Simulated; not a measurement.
# NClSr2, PBE: a self-consistent calculation at fixed positions

Program: an electronic-structure code (development build), plane waves with its own PAW datasets. The cell is strained, with displaced atoms. It was generated, and needn't be a real material.

## Input

Lengths are in Å, energies in eV and positions fractional. Keys for the starting density, mixing and convergence are left out.

```yaml
crystal:
  lattice:
    - [1.933068, 3.326956, 0.062991]
    - [-1.934984, 3.328063, 0.022152]
    - [0.073797, -2.130281, 6.940963]
  atoms:
    - { symbol: "N", position: [0.468248, 0.52931, 0.514724] }
    - { symbol: Cl, position: [0.000464, 0.999605, 0.99269] }
    - { symbol: Sr, position: [0.185459, 0.224521, 0.659686] }
    - { symbol: Sr, position: [0.796657, 0.774038, 0.306142] }
kpoints:
  mp_grid: { grid: [5, 5, 3], shift: [0.0, 0.5, 0.0] }
magnetization:
  spin_polarized: false
scf:
  occupations: { method: fermi_dirac }
  lower_state_search: "off"
hamiltonian:
  pseudopotentials: { kind: paw }
  xc: pbe
basis:
  ecutwfc: 420
```

## Result

- Free energy: -8557.2195 eV per cell, -2139.3049 eV per atom (its zero depends on the PAW datasets)
- Energy extrapolated to zero smearing: -8557.2195 eV per cell
- Valence electrons: 32
- k-points at the start of the run: 38
- Spin: not polarised

Electrons near each atom are the smooth valence density's integral over a sphere (radii in Å: N 1.02, Cl 1.28, Sr 1.40). The spheres may overlap, only waves up to 11 Å⁻¹ are summed, and the values aren't ionic charges.

| Atom | Electrons |
|---|---|
| N 1 | 4.77 |
| Cl 2 | 6.24 |
| Sr 3 | 8.26 |
| Sr 4 | 8.14 |

Long-wave Fourier components of the smooth valence density, as its integral over the cell times exp(-iG·r), in electrons:

| h k l | d, Å | Re | Im |
|---|---|---|---|
| 0 0 1 | 6.966 | -6.09 | -0.01 |
| 0 0 2 | 3.483 | 1.78 | -1.80 |
| 1 0 0 | 3.316 | 3.74 | -0.62 |
| 0 1 0 | 3.300 | 1.76 | 0.73 |
| 1 1 -1 | 3.272 | -0.38 | -0.57 |
| 1 1 0 | 3.193 | -1.13 | -0.48 |
| 0 1 -1 | 3.191 | -1.90 | 0.48 |
| 1 0 -1 | 3.155 | -2.45 | 1.39 |
| 1 0 1 | 2.856 | 12.8 | 1.54 |
| 0 1 1 | 2.810 | 13.5 | 0.00 |
| 1 1 -2 | 2.774 | 14.1 | -0.81 |
| 1 1 1 | 2.636 | 6.18 | 1.42 |
| 0 1 -2 | 2.619 | 5.03 | -1.34 |
| 1 0 -2 | 2.572 | 3.96 | -1.97 |

This state isn't known to be the ground state.
